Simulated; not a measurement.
# O, PBE: a self-consistent calculation at fixed positions

Program: an electronic-structure code (development build), plane waves with its own PAW datasets. The system is an isolated atom, molecule or cluster in a periodic box.

## Input

Lengths are in Å, energies in eV and positions fractional. Keys for the starting density, mixing and convergence are left out.

```yaml
crystal:
  lattice:
    - [7.435893, 0.0, 0.0]
    - [0.0, 6.434979, 0.0]
    - [0.0, 0.0, 7.573553]
  atoms:
    - { symbol: O, position: [0.054224, 0.716107, 0.366852] }
kpoints:
  mp_grid: { grid: [1, 1, 1], shift: [0.0, 0.0, 0.0] }
magnetization:
  spin_polarized: false
scf:
  occupations: { method: fermi_dirac }
  lower_state_search: "off"
hamiltonian:
  pseudopotentials: { kind: paw }
  xc: pbe
basis:
  ecutwfc: 420
```

## Result

- Free energy: -560.3370 eV per cell, -560.3370 eV per atom (its zero depends on the PAW datasets)
- Energy extrapolated to zero smearing: -560.1460 eV per cell
- Valence electrons: 6
- k-points at the start of the run: 1
- Spin: not polarised

Electrons near each atom are the smooth valence density's integral over a sphere (radii in Å: O 0.95). The spheres may overlap, only waves up to 11 Å⁻¹ are summed, and the values aren't ionic charges.

| Atom | Electrons |
|---|---|
| O 1 | 5.00 |

Long-wave Fourier components of the smooth valence density, as its integral over the cell times exp(-iG·r), in electrons:

| h k l | d, Å | Re | Im |
|---|---|---|---|
| 0 0 1 | 7.574 | -3.78 | -4.19 |
| 1 0 0 | 7.436 | 5.30 | -1.88 |
| 0 1 0 | 6.435 | -1.17 | 5.39 |
| 1 0 1 | 5.306 | -4.66 | -2.52 |
| 1 0 -1 | 5.306 | -2.03 | 4.90 |
| 0 1 1 | 4.904 | 4.51 | -2.59 |
| 0 1 -1 | 4.904 | -3.03 | -4.22 |
| 1 1 0 | 4.866 | 0.66 | 5.14 |
| 1 -1 0 | 4.866 | -2.73 | -4.41 |
| 1 1 1 | 4.094 | 3.19 | -3.72 |
| 1 1 -1 | 4.094 | -4.02 | -2.79 |
| 1 -1 1 | 4.094 | -1.37 | 4.70 |
| 1 -1 -1 | 4.094 | 4.82 | 0.88 |
| 0 0 2 | 3.787 | -0.48 | 4.71 |

This state isn't known to be the ground state.
